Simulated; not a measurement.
# Sn4Ga2Nb10, a composed functional: a self-consistent calculation at fixed positions

Program: an electronic-structure code (development build), plane waves with its own PAW datasets. The cell is disordered. It was generated, and needn't be a real material.

## Input

Lengths are in Å, energies in eV and positions fractional. Keys for the starting density, mixing and convergence are left out.

```yaml
crystal:
  lattice:
    - [7.224994, 1.404014, -1.388443]
    - [0.814828, 6.780827, 0.797873]
    - [-1.841806, 0.950795, 7.473264]
  atoms:
    - { symbol: Sn, position: [0.946616, 0.905202, 0.692083] }
    - { symbol: Sn, position: [0.755573, 0.726748, 0.476758] }
    - { symbol: Sn, position: [0.207033, 0.402327, 0.342551] }
    - { symbol: Sn, position: [0.953288, 0.631929, 0.96679] }
    - { symbol: Ga, position: [0.267043, 0.356369, 0.039912] }
    - { symbol: Ga, position: [0.853727, 0.973958, 0.014201] }
    - { symbol: Nb, position: [0.477666, 0.960248, 0.8358] }
    - { symbol: Nb, position: [0.139615, 0.387299, 0.663593] }
    - { symbol: Nb, position: [0.337788, 0.686305, 0.624087] }
    - { symbol: Nb, position: [0.600072, 0.207864, 0.375701] }
    - { symbol: Nb, position: [0.154004, 0.053559, 0.961423] }
    - { symbol: Nb, position: [0.733547, 0.374487, 0.695078] }
    - { symbol: Nb, position: [0.762362, 0.573813, 0.187832] }
    - { symbol: Nb, position: [0.403344, 0.663901, 0.284082] }
    - { symbol: Nb, position: [0.588202, 0.317323, 0.98794] }
    - { symbol: Nb, position: [0.02954, 0.123573, 0.420116] }
kpoints:
  mp_grid: { grid: [3, 3, 3], shift: [0.0, 0.5, 0.0] }
magnetization:
  spin_polarized: false
scf:
  occupations: { method: fermi_dirac }
  lower_state_search: "off"
hamiltonian:
  pseudopotentials: { kind: paw }
  xc: { exchange: rpw86, correlation: lyp }
basis:
  ecutwfc: 420
```

## Result

- Free energy: -77794.1895 eV per cell, -4862.1368 eV per atom (its zero depends on the PAW datasets)
- Energy extrapolated to zero smearing: -77793.9147 eV per cell
- Valence electrons: 212
- k-points at the start of the run: 14
- Spin: not polarised

Electrons near each atom are the smooth valence density's integral over a sphere (radii in Å: Sn 1.40, Ga 1.40, Nb 1.40). The spheres may overlap, only waves up to 11 Å⁻¹ are summed, and the values aren't ionic charges.

| Atom | Electrons |
|---|---|
| Sn 1 | 12.85 |
| Sn 2 | 12.75 |
| Sn 3 | 12.80 |
| Sn 4 | 12.87 |
| Ga 5 | 12.75 |
| Ga 6 | 12.49 |
| Nb 7 | 11.28 |
| Nb 8 | 11.50 |
| Nb 9 | 11.37 |
| Nb 10 | 11.53 |
| Nb 11 | 11.55 |
| Nb 12 | 11.38 |
| Nb 13 | 11.49 |
| Nb 14 | 11.47 |
| Nb 15 | 11.45 |
| Nb 16 | 11.37 |

Long-wave Fourier components of the smooth valence density, as its integral over the cell times exp(-iG·r), in electrons:

| h k l | d, Å | Re | Im |
|---|---|---|---|
| 0 0 1 | 6.702 | 6.43 | 4.53 |
| 1 0 0 | 6.353 | 12.3 | 3.01 |
| 1 0 -1 | 6.327 | 2.18 | -10.8 |
| 0 1 0 | 6.185 | -14.1 | -6.50 |
| 1 1 0 | 5.694 | -2.38 | 12.6 |
| 0 1 1 | 5.638 | 3.49 | 11.6 |
| 1 1 -1 | 4.565 | -8.61 | 7.45 |
| 1 -1 -1 | 4.293 | -5.30 | -10.9 |
| 1 1 1 | 4.145 | -7.30 | 15.6 |
| 0 1 -1 | 3.912 | 13.4 | -22.8 |
| 1 0 1 | 3.804 | 1.66 | 9.43 |
| 1 0 -2 | 3.788 | 11.8 | 14.9 |
| 1 -1 0 | 3.753 | 24.4 | 4.93 |
| 2 0 -1 | 3.598 | 9.07 | -3.78 |

This state isn't known to be the ground state.
